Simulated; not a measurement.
# SLa, PBE: a self-consistent calculation at fixed positions

Program: an electronic-structure code (development build), plane waves with its own PAW datasets. The system is an isolated atom, molecule or cluster in a periodic box.

## Input

Lengths are in Å, energies in eV and positions fractional. Keys for the starting density, mixing and convergence are left out.

```yaml
crystal:
  lattice:
    - [7.416388, 0.0, 0.0]
    - [0.0, 11.520263, 0.0]
    - [0.0, 0.0, 8.653985]
  atoms:
    - { symbol: S, position: [0.602009, 0.43489, 0.810495] }
    - { symbol: La, position: [0.577145, 0.122831, 0.834259] }
kpoints:
  mp_grid: { grid: [1, 1, 1], shift: [0.0, 0.0, 0.0] }
magnetization:
  spin_polarized: false
scf:
  occupations: { method: fermi_dirac }
  lower_state_search: "off"
hamiltonian:
  pseudopotentials: { kind: paw }
  xc: pbe
basis:
  ecutwfc: 420
```

## Result

- Free energy: -7147.4844 eV per cell, -3573.7422 eV per atom (its zero depends on the PAW datasets)
- Energy extrapolated to zero smearing: -7147.2543 eV per cell
- Valence electrons: 17
- k-points at the start of the run: 1
- Spin: not polarised

Electrons near each atom are the smooth valence density's integral over a sphere (radii in Å: S 1.32, La 1.40). The spheres may overlap, only waves up to 11 Å⁻¹ are summed, and the values aren't ionic charges.

| Atom | Electrons |
|---|---|
| S 1 | 4.89 |
| La 2 | 8.06 |

Long-wave Fourier components of the smooth valence density, as its integral over the cell times exp(-iG·r), in electrons:

| h k l | d, Å | Re | Im |
|---|---|---|---|
| 0 1 0 | 11.520 | 1.25 | -9.22 |
| 0 0 1 | 8.654 | 6.71 | 13.2 |
| 1 0 0 | 7.416 | -11.9 | 7.27 |
| 0 1 1 | 6.919 | 8.33 | -3.23 |
| 0 1 -1 | 6.919 | -5.96 | -4.34 |
| 1 1 0 | 6.236 | 2.73 | 6.39 |
| 1 -1 0 | 6.236 | -5.01 | -6.85 |
| 0 2 0 | 5.760 | 3.57 | -3.94 |
| 1 0 1 | 5.631 | -10.6 | -6.55 |
| 1 0 -1 | 5.631 | 0.94 | 12.3 |
| 1 1 1 | 5.059 | -4.26 | 5.39 |
| 1 1 -1 | 5.059 | 5.48 | 0.64 |
| 1 -1 1 | 5.059 | 2.97 | -6.26 |
| 1 -1 -1 | 5.059 | -8.09 | 1.19 |

This state isn't known to be the ground state.
